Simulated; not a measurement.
# Al4Ce2La4, r2SCAN +U: a self-consistent calculation at fixed positions

Program: an electronic-structure code (development build), plane waves with its own PAW datasets. The cell is a known structure type with other elements put in, at an estimated volume. It was generated, and needn't be a real material.

## Input

Lengths are in Å, energies in eV and positions fractional. Keys for the starting density, mixing and convergence are left out.

```yaml
crystal:
  lattice:
    - [4.20276352, 0.0, 0.0]
    - [-2.10138176, 3.63970063, 0.0]
    - [0.0, 0.0, 16.92429971]
  atoms:
    - { symbol: Al, position: [0.6667, 0.3333, 0.006] }
    - { symbol: Al, position: [0.3334, 0.6667, 0.506] }
    - { symbol: Al, position: [0.6667, 0.3333, 0.494] }
    - { symbol: Al, position: [0.3333, 0.6666, 0.994] }
    - { symbol: Ce, position: [0.3333, 0.6667, 0.25] }
    - { symbol: Ce, position: [0.6666, 0.3333, 0.75] }
    - { symbol: La, position: [0.0, 0.0, 0.11982] }
    - { symbol: La, position: [0.0, 0.0, 0.61982] }
    - { symbol: La, position: [0.0, 0.0, 0.38018] }
    - { symbol: La, position: [0.0, 0.0, 0.88018] }
kpoints:
  mp_grid: { grid: [5, 5, 1], shift: [0.0, 0.0, 0.0] }
magnetization:
  spin_polarized: true
scf:
  occupations: { method: fermi_dirac }
hamiltonian:
  pseudopotentials: { kind: paw }
  xc: r2scan
  hubbard:
    projectors: all-electron-ortho-atomic
    sites: [{ species: Ce, l: f, u_eff: 3.04 }]
basis:
  ecutwfc: 500
```

## Result

- Free energy: -40399.4253 eV per cell, -4039.9425 eV per atom (its zero depends on the PAW datasets)
- Energy extrapolated to zero smearing: -40399.2771 eV per cell
- Valence electrons: 80
- k-points at the start of the run: 13
- Spin: collinear
- Total spin moment of the cell: about 4.3 μB

Electrons near each atom are the smooth valence density's integral over a sphere (radii in Å: Al 1.40, Ce 1.40, La 1.40). The spheres may overlap, only waves up to 11 Å⁻¹ are summed, and the values aren't ionic charges. The spin moments are the program's own, from other spheres that don't overlap.

| Atom | Electrons | Spin moment, μB |
|---|---|---|
| Al 1 | 2.43 | -0.01 |
| Al 2 | 2.43 | -0.01 |
| Al 3 | 2.43 | -0.01 |
| Al 4 | 2.43 | -0.01 |
| Ce 5 | 9.49 | 1.33 |
| Ce 6 | 9.49 | 1.33 |
| La 7 | 8.37 | 0.12 |
| La 8 | 8.37 | 0.12 |
| La 9 | 8.37 | 0.12 |
| La 10 | 8.37 | 0.12 |

Long-wave Fourier components of the smooth valence density, as its integral over the cell times exp(-iG·r), in electrons:

| h k l | d, Å | Re | Im |
|---|---|---|---|
| 0 0 2 | 8.462 | -8.39 | 0.00 |
| 0 0 4 | 4.231 | -5.43 | 0.00 |
| 0 1 0 | 3.640 | 13.1 | 0.00 |
| 1 0 0 | 3.640 | 13.1 | 0.00 |
| 1 -1 0 | 3.640 | 13.1 | 0.00 |
| 0 1 1 | 3.558 | 9.85 | 0.00 |
| 0 1 -1 | 3.558 | -9.85 | 0.00 |
| 1 0 1 | 3.558 | -9.86 | -0.01 |
| 1 0 -1 | 3.558 | 9.86 | 0.01 |
| 1 -1 1 | 3.558 | 9.86 | 0.01 |
| 1 -1 -1 | 3.558 | -9.86 | -0.01 |
| 0 1 2 | 3.344 | 5.01 | 0.00 |
| 0 1 -2 | 3.344 | 5.01 | 0.00 |
| 1 0 2 | 3.344 | 5.01 | 0.00 |

This state isn't known to be the ground state. An open f shell has many self-consistent states, and a run often ends in a higher one.
